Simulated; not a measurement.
# Ni2Li2Tl, r2SCAN with spin-orbit coupling: a self-consistent calculation at fixed positions

Program: an electronic-structure code (development build), plane waves with its own PAW datasets. The cell is a crystal's, with a point defect. It was generated, and needn't be a real material.

## Input

Lengths are in Å, energies in eV and positions fractional. Keys for the starting density, mixing and convergence are left out.

```yaml
crystal:
  lattice:
    - [-0.157298, 3.514015, 0.041321]
    - [3.37003, -0.157298, -0.172611]
    - [1.89701, 1.608781, -6.048403]
  atoms:
    - { symbol: Ni, position: [0.797028, 0.265743, 0.507345] }
    - { symbol: Li, position: [0.234006, 0.681665, 0.514987] }
    - { symbol: Ni, position: [0.291184, 0.33547, 0.27131] }
    - { symbol: Li, position: [0.650546, 0.633261, 0.712572] }
    - { symbol: Tl, position: [0.027701, 0.941117, 0.012046] }
kpoints:
  mp_grid: { grid: [5, 6, 3], shift: [0.0, 0.0, 0.0] }
magnetization:
  noncollinear: true
  spin_orbit: true
scf:
  occupations: { method: gaussian, width: 0.2498 }
hamiltonian:
  pseudopotentials: { kind: paw_fr }
  xc: r2scan
basis:
  ecutwfc: 500
```

## Result

- Free energy: -23520.2736 eV per cell, -4704.0547 eV per atom (its zero depends on the PAW datasets)
- Energy extrapolated to zero smearing: -23520.2302 eV per cell
- Valence electrons: 55
- k-points at the start of the run: 46
- Spin: spinor wavefunctions, with every site's spin moment under 0.01 μB

Electrons near each atom are the smooth valence density's integral over a sphere (radii in Å: Ni 1.38, Li 1.40, Tl 1.40). The spheres may overlap, only waves up to 11 Å⁻¹ are summed, and the values aren't ionic charges.

| Atom | Electrons |
|---|---|
| Ni 1 | 18.03 |
| Li 2 | 3.71 |
| Ni 3 | 17.91 |
| Li 4 | 3.41 |
| Tl 5 | 11.37 |

Long-wave Fourier components of the smooth valence density, as its integral over the cell times exp(-iG·r), in electrons:

| h k l | d, Å | Re | Im |
|---|---|---|---|
| 0 0 1 | 5.959 | -11.3 | -13.9 |
| 1 0 0 | 3.376 | 7.28 | -1.85 |
| 1 0 1 | 3.345 | -11.9 | -9.44 |
| 0 1 1 | 3.308 | -2.18 | 21.8 |
| 0 1 0 | 3.144 | -3.74 | -20.1 |
| 0 0 2 | 2.980 | 7.49 | 0.16 |
| 0 1 2 | 2.693 | 13.9 | -1.32 |
| 1 0 -1 | 2.649 | 16.7 | -12.2 |
| 1 0 2 | 2.606 | 18.1 | 18.3 |
| 1 -1 0 | 2.536 | 4.66 | 3.36 |
| 0 1 -1 | 2.445 | 18.8 | 8.96 |
| 1 -1 -1 | 2.410 | 12.7 | 4.95 |
| 1 1 1 | 2.318 | 3.87 | 12.0 |
| 1 -1 1 | 2.264 | 17.9 | -16.0 |

This state isn't known to be the ground state.
